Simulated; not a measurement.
# Ni4Sb4S4, r2SCAN: a self-consistent calculation at fixed positions

Program: an electronic-structure code (development build), plane waves with its own PAW datasets. The cell is a known structure type with other elements put in, then strained and with its atoms displaced. It was generated, and needn't be a real material.

## Input

Lengths are in Å, energies in eV and positions fractional. Keys for the starting density, mixing and convergence are left out.

```yaml
crystal:
  lattice:
    - [6.028317, -0.018314, 0.084875]
    - [-0.01804, 6.009646, 0.027913]
    - [2.349546, 0.01935, 5.72414]
  atoms:
    - { symbol: Ni, position: [0.695314, 0.02686, 0.28888] }
    - { symbol: Ni, position: [0.298976, 0.529186, 0.201661] }
    - { symbol: Ni, position: [0.314665, 0.976526, 0.688439] }
    - { symbol: Ni, position: [0.694419, 0.469804, 0.816059] }
    - { symbol: Sb, position: [0.160076, 0.12525, 0.128212] }
    - { symbol: Sb, position: [0.840859, 0.650156, 0.365118] }
    - { symbol: Sb, position: [0.833025, 0.8598, 0.885463] }
    - { symbol: Sb, position: [0.148418, 0.376652, 0.627653] }
    - { symbol: S, position: [0.665298, 0.150602, 0.656075] }
    - { symbol: S, position: [0.365156, 0.638946, 0.821538] }
    - { symbol: S, position: [0.342528, 0.861011, 0.346901] }
    - { symbol: S, position: [0.627079, 0.332754, 0.167409] }
kpoints:
  mp_grid: { grid: [3, 3, 3], shift: [0.5, 0.5, 0.0] }
magnetization:
  spin_polarized: false
scf:
  occupations: { method: fermi_dirac }
  lower_state_search: "off"
hamiltonian:
  pseudopotentials: { kind: paw }
  xc: r2scan
basis:
  ecutwfc: 500
```

## Result

- Free energy: -53003.2397 eV per cell, -4416.9366 eV per atom (its zero depends on the PAW datasets)
- Energy extrapolated to zero smearing: -53003.1302 eV per cell
- Valence electrons: 156
- k-points at the start of the run: 14
- Spin: not polarised

Electrons near each atom are the smooth valence density's integral over a sphere (radii in Å: Ni 1.38, Sb 1.40, S 1.32). The spheres may overlap, only waves up to 11 Å⁻¹ are summed, and the values aren't ionic charges.

| Atom | Electrons |
|---|---|
| Ni 1 | 18.30 |
| Ni 2 | 18.03 |
| Ni 3 | 18.04 |
| Ni 4 | 18.19 |
| Sb 5 | 13.08 |
| Sb 6 | 13.04 |
| Sb 7 | 13.09 |
| Sb 8 | 13.09 |
| S 9 | 5.48 |
| S 10 | 5.50 |
| S 11 | 5.57 |
| S 12 | 5.61 |

Long-wave Fourier components of the smooth valence density, as its integral over the cell times exp(-iG·r), in electrons:

| h k l | d, Å | Re | Im |
|---|---|---|---|
| 0 1 0 | 6.009 | 1.10 | 1.03 |
| 0 0 1 | 5.690 | 1.53 | -2.33 |
| 1 0 0 | 5.544 | -6.85 | 0.89 |
| 1 0 1 | 5.095 | -0.66 | 3.12 |
| 0 1 1 | 4.151 | -3.20 | -2.94 |
| 0 1 -1 | 4.113 | -5.56 | 2.05 |
| 1 -1 0 | 4.094 | 6.38 | 0.50 |
| 1 1 0 | 4.056 | -9.19 | 1.99 |
| 1 -1 1 | 3.886 | 49.1 | -2.85 |
| 1 1 1 | 3.886 | 51.3 | 0.24 |
| 1 0 -1 | 3.365 | -0.23 | 4.93 |
| 1 0 2 | 3.068 | -37.1 | 0.17 |
| 0 2 0 | 3.005 | 44.1 | -0.33 |
| 2 0 1 | 2.999 | -3.57 | 0.57 |

This state isn't known to be the ground state.
